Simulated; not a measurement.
# Cr2Al2, r2SCAN: a self-consistent calculation at fixed positions

Program: an electronic-structure code (development build), plane waves with its own PAW datasets. The cell is a known structure type with other elements put in, at an estimated volume. It was generated, and needn't be a real material.

## Input

Lengths are in Å, energies in eV and positions fractional. Keys for the starting density, mixing and convergence are left out.

```yaml
crystal:
  lattice:
    - [3.30903581, 0.0, 0.0]
    - [-1.6545179, 2.86571214, 0.0]
    - [0.0, 0.0, 5.29467]
  atoms:
    - { symbol: Cr, position: [0.3333, 0.6667, 0.0] }
    - { symbol: Cr, position: [0.6666, 0.3333, 0.5] }
    - { symbol: Al, position: [0.3333, 0.6667, 0.38] }
    - { symbol: Al, position: [0.6666, 0.3333, 0.88] }
kpoints:
  mp_grid: { grid: [6, 6, 4], shift: [0.0, 0.0, 0.0] }
magnetization:
  spin_polarized: false
scf:
  occupations: { method: methfessel_paxton, width: 0.0357 }
  lower_state_search: "off"
hamiltonian:
  pseudopotentials: { kind: paw }
  xc: r2scan
basis:
  ecutwfc: 500
```

## Result

- Free energy: -7831.3454 eV per cell, -1957.8364 eV per atom (its zero depends on the PAW datasets)
- Energy extrapolated to zero smearing: -7831.3455 eV per cell
- Valence electrons: 34
- k-points at the start of the run: 39
- Spin: not polarised

Electrons near each atom are the smooth valence density's integral over a sphere (radii in Å: Cr 1.40, Al 1.40). The spheres may overlap, only waves up to 11 Å⁻¹ are summed, and the values aren't ionic charges.

| Atom | Electrons |
|---|---|
| Cr 1 | 14.26 |
| Cr 2 | 14.26 |
| Al 3 | 4.02 |
| Al 4 | 4.02 |

Long-wave Fourier components of the smooth valence density, as its integral over the cell times exp(-iG·r), in electrons:

| h k l | d, Å | Re | Im |
|---|---|---|---|
| 0 1 0 | 2.866 | -9.62 | 0.00 |
| 1 -1 0 | 2.866 | -9.63 | 0.00 |
| 1 0 0 | 2.866 | -9.63 | 0.00 |
| 0 0 2 | 2.647 | 17.3 | 0.57 |
| 0 1 1 | 2.520 | 0.20 | 14.2 |
| 0 1 -1 | 2.520 | -0.20 | 14.2 |
| 1 -1 1 | 2.520 | 0.20 | 14.2 |
| 1 -1 -1 | 2.520 | -0.20 | 14.2 |
| 1 0 1 | 2.520 | -0.20 | -14.2 |
| 1 0 -1 | 2.520 | 0.20 | -14.2 |
| 0 1 2 | 1.945 | -6.46 | 0.13 |
| 0 1 -2 | 1.945 | -6.46 | -0.13 |
| 1 -1 2 | 1.945 | -6.47 | 0.12 |
| 1 -1 -2 | 1.945 | -6.47 | -0.13 |

This state isn't known to be the ground state.
